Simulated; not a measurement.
# Ba2CoO6W, PBE +U: a self-consistent calculation at fixed positions

Program: an electronic-structure code (development build), plane waves with its own PAW datasets. The cell matches entry 4031514 of the Crystallography Open Database, at 0.990 times its volume per atom.

## Input

Lengths are in Å, energies in eV and positions fractional. Keys for the starting density, mixing and convergence are left out.

```yaml
crystal:
  lattice:
    - [0.0, 4.04059012, 4.04059012]
    - [4.04059012, 0.0, 4.04059012]
    - [4.04059012, 4.04059012, 0.0]
  atoms:
    - { symbol: Ba, position: [0.25, 0.25, 0.25] }
    - { symbol: Ba, position: [0.75, 0.75, 0.75] }
    - { symbol: Co, position: [0.0, 0.0, 0.0] }
    - { symbol: O, position: [0.7375, 0.2625, 0.2625] }
    - { symbol: O, position: [0.2625, 0.7375, 0.2625] }
    - { symbol: O, position: [0.2625, 0.7375, 0.7375] }
    - { symbol: O, position: [0.7375, 0.2625, 0.7375] }
    - { symbol: O, position: [0.2625, 0.2625, 0.7375] }
    - { symbol: O, position: [0.7375, 0.7375, 0.2625] }
    - { symbol: W, position: [0.5, 0.5, 0.5] }
kpoints:
  mp_grid: { grid: [4, 4, 4], shift: [0.0, 0.0, 0.0] }
magnetization:
  spin_polarized: true
scf:
  occupations: { method: cold, width: 0.0234 }
hamiltonian:
  pseudopotentials: { kind: paw }
  xc: pbe
  hubbard:
    projectors: all-electron-ortho-atomic
    sites:
      - { species: Co, l: d, u: 5.05, j: 0.94 }
      - { species: W, l: d, u: 3.27, j: 0.91 }
basis:
  ecutwfc: 420
```

## Result

- Free energy: -30819.5113 eV per cell, -3081.9511 eV per atom (its zero depends on the PAW datasets)
- Energy extrapolated to zero smearing: -30819.5113 eV per cell
- Valence electrons: 87
- k-points at the start of the run: 36 (the crystal's symmetry wasn't imposed)
- Spin: collinear
- Total spin moment of the cell: about 3.0 μB

Electrons near each atom are the smooth valence density's integral over a sphere (radii in Å: Ba 1.40, Co 1.39, O 0.95, W 1.40). The spheres may overlap, only waves up to 11 Å⁻¹ are summed, and the values aren't ionic charges. The spin moments are the program's own, from other spheres that don't overlap.

| Atom | Electrons | Spin moment, μB |
|---|---|---|
| Ba 1 | 7.43 | 0.00 |
| Ba 2 | 7.43 | 0.00 |
| Co 3 | 16.34 | 2.62 |
| O 4 | 5.76 | 0.03 |
| O 5 | 5.76 | 0.03 |
| O 6 | 5.76 | 0.03 |
| O 7 | 5.76 | 0.03 |
| O 8 | 5.76 | 0.03 |
| O 9 | 5.76 | 0.03 |
| W 10 | 13.57 | 0.02 |

Long-wave Fourier components of the smooth valence density, as its integral over the cell times exp(-iG·r), in electrons:

| h k l | d, Å | Re | Im |
|---|---|---|---|
| 0 0 1 | 4.666 | 1.91 | 0.00 |
| 0 1 0 | 4.666 | 1.89 | 0.00 |
| 1 0 0 | 4.666 | 1.89 | 0.00 |
| 1 1 1 | 4.666 | 1.89 | 0.00 |
| 0 1 1 | 4.041 | 23.1 | 0.00 |
| 1 0 1 | 4.041 | 23.1 | 0.00 |
| 1 1 0 | 4.041 | 23.1 | 0.00 |
| 0 1 -1 | 2.857 | 16.6 | 0.00 |
| 1 0 -1 | 2.857 | 16.6 | 0.00 |
| 1 1 2 | 2.857 | 16.6 | 0.00 |
| 1 2 1 | 2.857 | 16.5 | 0.00 |
| 1 -1 0 | 2.857 | 16.5 | 0.00 |
| 2 1 1 | 2.857 | 16.5 | 0.00 |
| 0 1 2 | 2.437 | 6.24 | 0.00 |

This state isn't known to be the ground state.
